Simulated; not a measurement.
# Pr2Cs2Cd2Se5, PBE: a self-consistent calculation at fixed positions

Program: an electronic-structure code (development build), plane waves with its own PAW datasets. The cell is a crystal's, with a point defect. It was generated, and needn't be a real material.

## Input

Lengths are in Å, energies in eV and positions fractional. Keys for the starting density, mixing and convergence are left out.

```yaml
crystal:
  lattice:
    - [4.219462, 0.021219, -0.076252]
    - [2.071375, -7.696421, -0.001461]
    - [0.198666, 0.052845, -11.323541]
  atoms:
    - { symbol: Pr, position: [0.044555, 0.977178, 0.999932] }
    - { symbol: Pr, position: [0.992614, 0.00746, 0.503809] }
    - { symbol: Cs, position: [0.749759, 0.500439, 0.735774] }
    - { symbol: Cs, position: [0.246468, 0.469107, 0.254544] }
    - { symbol: Cd, position: [0.478278, 0.066184, 0.743485] }
    - { symbol: Cd, position: [0.566045, 0.904149, 0.272259] }
    - { symbol: Se, position: [0.058502, 0.887136, 0.754916] }
    - { symbol: Se, position: [0.944729, 0.110249, 0.256641] }
    - { symbol: Se, position: [0.397582, 0.243308, 0.93458] }
    - { symbol: Se, position: [0.632047, 0.737416, 0.456255] }
    - { symbol: Se, position: [0.605268, 0.763636, 0.049695] }
kpoints:
  mp_grid: { grid: [5, 3, 2], shift: [0.5, 0.5, 0.5] }
magnetization:
  spin_polarized: false
scf:
  occupations: { method: fermi_dirac }
  lower_state_search: "off"
hamiltonian:
  pseudopotentials: { kind: paw }
  xc: pbe
basis:
  ecutwfc: 420
```

## Result

- Free energy: -69075.8532 eV per cell, -6279.6230 eV per atom (its zero depends on the PAW datasets)
- Energy extrapolated to zero smearing: -69075.3253 eV per cell
- Valence electrons: 164
- k-points at the start of the run: 15
- Spin: not polarised

Electrons near each atom are the smooth valence density's integral over a sphere (radii in Å: Pr 1.40, Cs 1.40, Cd 1.40, Se 1.40). The spheres may overlap, only waves up to 11 Å⁻¹ are summed, and the values aren't ionic charges.

| Atom | Electrons |
|---|---|
| Pr 1 | 10.49 |
| Pr 2 | 10.40 |
| Cs 3 | 6.69 |
| Cs 4 | 6.69 |
| Cd 5 | 18.95 |
| Cd 6 | 18.89 |
| Se 7 | 15.21 |
| Se 8 | 15.14 |
| Se 9 | 15.05 |
| Se 10 | 15.10 |
| Se 11 | 15.14 |

Long-wave Fourier components of the smooth valence density, as its integral over the cell times exp(-iG·r), in electrons:

| h k l | d, Å | Re | Im |
|---|---|---|---|
| 0 0 1 | 11.318 | 9.54 | -2.23 |
| 0 1 0 | 7.707 | 63.6 | 17.8 |
| 0 1 -1 | 6.397 | -11.0 | -14.1 |
| 0 1 1 | 6.343 | 12.2 | -10.0 |
| 0 0 2 | 5.659 | -22.2 | 13.8 |
| 0 1 -2 | 4.581 | -28.2 | 9.20 |
| 0 1 2 | 4.541 | -12.8 | 15.8 |
| 1 0 0 | 4.078 | -19.8 | 11.7 |
| 1 1 0 | 4.058 | -17.7 | -8.56 |
| 1 0 1 | 3.882 | 7.84 | -12.3 |
| 1 1 1 | 3.859 | -20.6 | 11.7 |
| 0 2 0 | 3.853 | 6.08 | 5.15 |
| 1 0 -1 | 3.792 | -24.2 | -12.1 |
| 1 1 -1 | 3.782 | 11.5 | 5.61 |

This state isn't known to be the ground state.
